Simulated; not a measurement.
# HfLi2F6, r2SCAN with spin-orbit coupling: a self-consistent calculation at fixed positions

Program: an electronic-structure code (development build), plane waves with its own PAW datasets. The cell matches entry 4331655 of the Crystallography Open Database, at 1.021 times its volume per atom.

## Input

Lengths are in Å, energies in eV and positions fractional. Keys for the starting density, mixing and convergence are left out.

```yaml
crystal:
  lattice:
    - [2.504502, 4.337921, 0.0]
    - [-2.504502, 4.337921, 0.0]
    - [0.0, 0.0, 4.676835]
  atoms:
    - { symbol: Hf, position: [0.0, 0.0, 0.0] }
    - { symbol: Li, position: [0.3333, 0.3334, 0.5] }
    - { symbol: Li, position: [0.6667, 0.6666, 0.5] }
    - { symbol: F, position: [0.0, 0.3278, 0.2554] }
    - { symbol: F, position: [0.6722, 0.0, 0.2554] }
    - { symbol: F, position: [0.3278, 0.6722, 0.2554] }
    - { symbol: F, position: [0.6722, 0.3278, 0.7446] }
    - { symbol: F, position: [0.3278, 0.0, 0.7446] }
    - { symbol: F, position: [0.0, 0.6722, 0.7446] }
kpoints:
  mp_grid: { grid: [4, 4, 4], shift: [0.0, 0.0, 0.0] }
magnetization:
  noncollinear: true
  spin_orbit: true
scf:
  occupations: { method: fermi_dirac }
hamiltonian:
  pseudopotentials: { kind: paw_fr }
  xc: r2scan
basis:
  ecutwfc: 500
```

## Result

- Free energy: -20992.0220 eV per cell, -2332.4469 eV per atom (its zero depends on the PAW datasets)
- Energy extrapolated to zero smearing: -20992.0220 eV per cell
- Valence electrons: 74
- k-points at the start of the run: 24
- Spin: spinor wavefunctions, with every site's spin moment under 0.01 μB

Electrons near each atom are the smooth valence density's integral over a sphere (radii in Å: Hf 1.40, Li 1.40, F 0.96). The spheres may overlap, only waves up to 11 Å⁻¹ are summed, and the values aren't ionic charges.

| Atom | Electrons |
|---|---|
| Hf 1 | 24.26 |
| Li 2 | 3.34 |
| Li 3 | 3.34 |
| F 4 | 6.78 |
| F 5 | 6.78 |
| F 6 | 6.78 |
| F 7 | 6.78 |
| F 8 | 6.78 |
| F 9 | 6.78 |

Long-wave Fourier components of the smooth valence density, as its integral over the cell times exp(-iG·r), in electrons:

| h k l | d, Å | Re | Im |
|---|---|---|---|
| 0 0 1 | 4.677 | 15.4 | 0.00 |
| 0 1 0 | 4.338 | 19.2 | 0.00 |
| 1 0 0 | 4.338 | 19.2 | 0.00 |
| 1 1 0 | 4.338 | 19.2 | 0.00 |
| 0 1 1 | 3.180 | 19.7 | 0.00 |
| 0 1 -1 | 3.180 | 19.7 | 0.00 |
| 1 0 1 | 3.180 | 19.7 | 0.00 |
| 1 0 -1 | 3.180 | 19.7 | 0.00 |
| 1 1 1 | 3.180 | 19.7 | 0.00 |
| 1 1 -1 | 3.180 | 19.7 | 0.00 |
| 1 2 0 | 2.505 | 3.84 | 0.00 |
| 1 -1 0 | 2.505 | 3.84 | 0.00 |
| 2 1 0 | 2.505 | 3.84 | 0.00 |
| 0 0 2 | 2.338 | -10.4 | 0.00 |

This state isn't known to be the ground state.
